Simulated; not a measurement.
# K4H4, r2SCAN: a self-consistent calculation at fixed positions

Program: an electronic-structure code (development build), plane waves with its own PAW datasets. The cell is strained, with displaced atoms. It was generated, and needn't be a real material.

## Input

Lengths are in Å, energies in eV and positions fractional. Keys for the starting density, mixing and convergence are left out.

```yaml
crystal:
  lattice:
    - [-2.825437, 2.776558, 5.579843]
    - [2.780591, -2.810988, 5.574635]
    - [2.786983, 2.777742, -0.019819]
  atoms:
    - { symbol: K, position: [0.977416, 0.00786, 0.026189] }
    - { symbol: K, position: [0.031752, 0.501536, 0.495982] }
    - { symbol: K, position: [0.530155, 0.99512, 0.466214] }
    - { symbol: K, position: [0.501509, 0.497034, 0.94577] }
    - { symbol: H, position: [0.23891, 0.269087, 0.028388] }
    - { symbol: H, position: [0.249969, 0.76364, 0.529445] }
    - { symbol: H, position: [0.726358, 0.256708, 0.532367] }
    - { symbol: H, position: [0.730914, 0.766245, 0.01048] }
kpoints:
  mp_grid: { grid: [3, 3, 5], shift: [0.5, 0.5, 0.0] }
magnetization:
  spin_polarized: false
scf:
  occupations: { method: methfessel_paxton, width: 0.0577 }
  lower_state_search: "off"
hamiltonian:
  pseudopotentials: { kind: paw }
  xc: r2scan
basis:
  ecutwfc: 500
```

## Result

- Free energy: -6235.7382 eV per cell, -779.4673 eV per atom (its zero depends on the PAW datasets)
- Energy extrapolated to zero smearing: -6235.7382 eV per cell
- Valence electrons: 40
- k-points at the start of the run: 23
- Spin: not polarised

Electrons near each atom are the smooth valence density's integral over a sphere (radii in Å: K 1.40, H 0.66). The spheres may overlap, only waves up to 11 Å⁻¹ are summed, and the values aren't ionic charges.

| Atom | Electrons |
|---|---|
| K 1 | 7.84 |
| K 2 | 7.84 |
| K 3 | 7.86 |
| K 4 | 7.85 |
| H 5 | 0.62 |
| H 6 | 0.62 |
| H 7 | 0.63 |
| H 8 | 0.63 |

Long-wave Fourier components of the smooth valence density, as its integral over the cell times exp(-iG·r), in electrons:

| h k l | d, Å | Re | Im |
|---|---|---|---|
| 1 0 0 | 6.459 | -0.33 | 1.04 |
| 0 1 0 | 6.451 | 0.02 | -0.21 |
| 1 1 0 | 5.577 | 0.20 | 3.43 |
| 1 -1 0 | 3.958 | 0.12 | 3.64 |
| 0 0 1 | 3.935 | -0.27 | -0.25 |
| 1 0 -1 | 3.373 | -0.02 | 2.69 |
| 2 1 0 | 3.367 | -0.24 | 1.58 |
| 0 1 -1 | 3.364 | 0.36 | 3.20 |
| 1 2 0 | 3.364 | 0.21 | -0.45 |
| 0 1 1 | 3.354 | 0.23 | -4.31 |
| 1 0 1 | 3.348 | 0.35 | -0.85 |
| 1 1 -1 | 3.230 | 16.9 | -4.13 |
| 2 0 0 | 3.229 | 16.9 | -3.27 |
| 0 2 0 | 3.225 | 17.9 | 0.52 |

This state isn't known to be the ground state.
